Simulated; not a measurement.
# ScCo3B2, HSE06: a self-consistent calculation at fixed positions

Program: an electronic-structure code (development build), plane waves with its own PAW datasets. The cell matches entry 1510621 of the Crystallography Open Database, at 1.009 times its volume per atom.

## Input

Lengths are in Å, energies in eV and positions fractional. Keys for the starting density, mixing and convergence are left out.

```yaml
crystal:
  lattice:
    - [4.90349518, 0.0, 0.0]
    - [-2.45174759, 4.2465532, 0.0]
    - [0.0, 0.0, 2.98582638]
  atoms:
    - { symbol: Sc, position: [0.0, 0.0, 0.0] }
    - { symbol: Co, position: [0.5, 0.0, 0.5], spin: 3.0 }
    - { symbol: Co, position: [0.5, 0.5, 0.5], spin: -3.0 }
    - { symbol: Co, position: [0.0, 0.5, 0.5], spin: 3.0 }
    - { symbol: B, position: [0.3333, 0.6667, 0.0] }
    - { symbol: B, position: [0.6666, 0.3333, 0.0] }
kpoints:
  mp_grid: { grid: [4, 4, 6], shift: [0, 0, 0] }
magnetization:
  spin_polarized: true
scf:
  occupations: { method: fermi_dirac }
hamiltonian:
  pseudopotentials: { kind: paw }
  xc: hse06
basis:
  ecutwfc: 420
```

## Result

- Free energy: -17822.6018 eV per cell, -2970.4336 eV per atom (its zero depends on the PAW datasets)
- Energy extrapolated to zero smearing: -17822.5816 eV per cell
- Valence electrons: 68
- k-points at the start of the run: 40
- Spin: collinear
- Total spin moment of the cell: about -1.1 μB

Electrons near each atom are the smooth valence density's integral over a sphere (radii in Å: Sc 1.40, Co 1.39, B 1.15). The spheres may overlap, only waves up to 11 Å⁻¹ are summed, and the values aren't ionic charges. The spin moments are the program's own, from other spheres that don't overlap.

| Atom | Electrons | Spin moment, μB |
|---|---|---|
| Sc 1 | 9.44 | 0.13 |
| Co 2 | 17.53 | -1.33 |
| Co 3 | 17.53 | -1.33 |
| Co 4 | 17.54 | 1.26 |
| B 5 | 3.15 | 0.02 |
| B 6 | 3.15 | 0.02 |

Long-wave Fourier components of the smooth valence density, as its integral over the cell times exp(-iG·r), in electrons:

| h k l | d, Å | Re | Im |
|---|---|---|---|
| 0 1 0 | 4.247 | -8.51 | 0.00 |
| 1 0 0 | 4.247 | -8.51 | 0.00 |
| 1 -1 0 | 4.247 | -8.52 | 0.00 |
| 0 0 1 | 2.986 | -28.8 | 0.00 |
| 1 1 0 | 2.452 | -4.34 | 0.00 |
| 1 -2 0 | 2.452 | -4.30 | 0.00 |
| 2 -1 0 | 2.452 | -4.34 | 0.00 |
| 0 1 1 | 2.442 | 15.4 | 0.00 |
| 0 1 -1 | 2.442 | 15.4 | 0.00 |
| 1 0 1 | 2.442 | 15.3 | 0.00 |
| 1 0 -1 | 2.442 | 15.3 | 0.00 |
| 1 -1 1 | 2.442 | 15.4 | 0.00 |
| 1 -1 -1 | 2.442 | 15.4 | 0.00 |
| 0 2 0 | 2.123 | 33.8 | 0.00 |

This state isn't known to be the ground state.
